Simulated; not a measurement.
# Eu2S4Rb2, PBE: a self-consistent calculation at fixed positions

Program: an electronic-structure code (development build), plane waves with its own PAW datasets. The cell is strained, with displaced atoms. It was generated, and needn't be a real material.

## Input

Lengths are in Å, energies in eV and positions fractional. Keys for the starting density, mixing and convergence are left out.

```yaml
crystal:
  lattice:
    - [6.272836, 3.613356, 0.007853]
    - [-2.099676, 3.628478, -0.019881]
    - [2.116589, 1.176802, 7.768269]
  atoms:
    - { symbol: Eu, position: [0.987603, 0.50926, 0.512422], spin: 0.08 }
    - { symbol: Eu, position: [0.503231, 0.018905, 0.487802], spin: -0.08 }
    - { symbol: S, position: [0.26231, 0.520434, 0.679961], spin: 0.6 }
    - { symbol: S, position: [0.763352, 0.968463, 0.682456], spin: 0.6 }
    - { symbol: S, position: [0.228849, 0.989955, 0.297239], spin: 0.6 }
    - { symbol: S, position: [0.720111, 0.526644, 0.307789], spin: 0.6 }
    - { symbol: Rb, position: [0.99797, 0.980936, 0.013555], spin: 0.6 }
    - { symbol: Rb, position: [0.497863, 0.518411, 0.004109], spin: 0.6 }
kpoints:
  mp_grid: { grid: [3, 4, 3], shift: [0.5, 0.0, 0.5] }
magnetization:
  spin_polarized: true
scf:
  occupations: { method: fermi_dirac }
  lower_state_search: "off"
hamiltonian:
  pseudopotentials: { kind: paw }
  xc: pbe
basis:
  ecutwfc: 420
```

## Result

- Free energy: -27688.5918 eV per cell, -3461.0740 eV per atom (its zero depends on the PAW datasets)
- Valence electrons: 76
- Spin: collinear
- Total spin moment of the cell: about -12.0 μB

Electrons near each atom are the smooth valence density's integral over a sphere (radii in Å: Eu 1.40, S 1.32, Rb 1.40). The spheres may overlap, only waves up to 11 Å⁻¹ are summed, and the values aren't ionic charges. The spin moments are the program's own, from other spheres that don't overlap.

| Atom | Electrons | Spin moment, μB |
|---|---|---|
| Eu 1 | 14.73 | -6.27 |
| Eu 2 | 14.71 | -6.29 |
| S 3 | 5.32 | 0.19 |
| S 4 | 5.37 | 0.15 |
| S 5 | 5.29 | 0.20 |
| S 6 | 5.35 | 0.16 |
| Rb 7 | 7.47 | 0.01 |
| Rb 8 | 7.47 | 0.01 |

Long-wave Fourier components of the smooth valence density, as its integral over the cell times exp(-iG·r), in electrons:

| h k l | d, Å | Re | Im |
|---|---|---|---|
| 0 0 1 | 7.765 | -23.0 | -1.26 |
| 1 0 0 | 6.909 | -0.30 | 1.36 |
| 1 0 1 | 6.154 | -0.11 | 0.43 |
| 1 0 -1 | 4.533 | 0.34 | -3.29 |
| 0 1 0 | 4.192 | -0.06 | 2.94 |
| 1 0 2 | 3.922 | -0.37 | -3.09 |
| 0 0 2 | 3.883 | 22.7 | -2.38 |
| 0 1 -1 | 3.704 | 0.71 | 3.29 |
| 0 1 1 | 3.674 | -0.06 | -1.04 |
| 1 1 0 | 3.585 | -10.7 | 1.44 |
| 1 -1 0 | 3.582 | -9.46 | -2.39 |
| 2 0 1 | 3.578 | -9.85 | -1.29 |
| 1 -1 1 | 3.475 | 18.3 | 0.80 |
| 2 0 0 | 3.454 | 18.3 | 0.45 |

This state isn't known to be the ground state.
